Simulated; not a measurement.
# O4Er4Se2S, PBE: a self-consistent calculation at fixed positions

Program: an electronic-structure code (development build), plane waves with its own PAW datasets. The cell is a crystal's, with a point defect. It was generated, and needn't be a real material.

## Input

Lengths are in Å, energies in eV and positions fractional. Keys for the starting density, mixing and convergence are left out.

```yaml
crystal:
  lattice:
    - [5.985472, 3.429976, 0.017615]
    - [-1.956424, 3.362888, -0.025425]
    - [0.038267, -0.030111, 7.169142]
  atoms:
    - { symbol: O, position: [0.168133, 0.506342, 0.613824] }
    - { symbol: O, position: [0.660554, 0.008586, 0.621317] }
    - { symbol: O, position: [0.335534, 0.992914, 0.380875] }
    - { symbol: O, position: [0.829336, 0.49384, 0.377308] }
    - { symbol: Er, position: [0.169326, 0.510989, 0.290263] }
    - { symbol: Er, position: [0.664016, 0.009901, 0.296861] }
    - { symbol: Er, position: [0.336703, 0.996, 0.708473] }
    - { symbol: Er, position: [0.833438, 0.510465, 0.710076] }
    - { symbol: Se, position: [0.996858, 0.992011, 0.003449] }
    - { symbol: Se, position: [0.497753, 0.507938, 0.992445] }
    - { symbol: S, position: [0.310115, 0.080286, 0.079436] }
kpoints:
  mp_grid: { grid: [3, 5, 3], shift: [0.5, 0.5, 0.5] }
magnetization:
  spin_polarized: false
scf:
  occupations: { method: fermi_dirac }
  lower_state_search: "off"
hamiltonian:
  pseudopotentials: { kind: paw }
  xc: pbe
basis:
  ecutwfc: 420
```

## Result

- Free energy: -62466.9108 eV per cell, -5678.8101 eV per atom (its zero depends on the PAW datasets)
- Energy extrapolated to zero smearing: -62465.8220 eV per cell
- Valence electrons: 150
- k-points at the start of the run: 23
- Spin: not polarised

Electrons near each atom are the smooth valence density's integral over a sphere (radii in Å: O 0.95, Er 1.40, Se 1.40, S 1.32). The spheres may overlap, only waves up to 11 Å⁻¹ are summed, and the values aren't ionic charges.

| Atom | Electrons |
|---|---|
| O 1 | 5.63 |
| O 2 | 5.64 |
| O 3 | 5.66 |
| O 4 | 5.63 |
| Er 5 | 20.16 |
| Er 6 | 20.03 |
| Er 7 | 20.05 |
| Er 8 | 19.95 |
| Se 9 | 15.17 |
| Se 10 | 15.24 |
| S 11 | 5.79 |

Long-wave Fourier components of the smooth valence density, as its integral over the cell times exp(-iG·r), in electrons:

| h k l | d, Å | Re | Im |
|---|---|---|---|
| 0 0 1 | 7.169 | -3.83 | -2.05 |
| 1 0 0 | 6.898 | -3.18 | -4.80 |
| 1 0 1 | 4.983 | -2.96 | -4.00 |
| 1 0 -1 | 4.958 | 2.06 | -3.46 |
| 0 1 0 | 3.890 | 3.12 | 1.05 |
| 0 0 2 | 3.584 | -28.3 | -1.19 |
| 2 0 0 | 3.449 | -19.4 | 3.09 |
| 0 1 -1 | 3.438 | 3.71 | 1.10 |
| 0 1 1 | 3.401 | -0.23 | -2.10 |
| 1 -1 0 | 3.398 | -19.6 | -3.96 |
| 1 1 0 | 3.379 | -18.5 | -0.11 |
| 1 0 2 | 3.187 | -3.52 | -2.54 |
| 1 0 -2 | 3.174 | 3.10 | -0.26 |
| 2 0 1 | 3.114 | -3.19 | 5.11 |

This state isn't known to be the ground state.
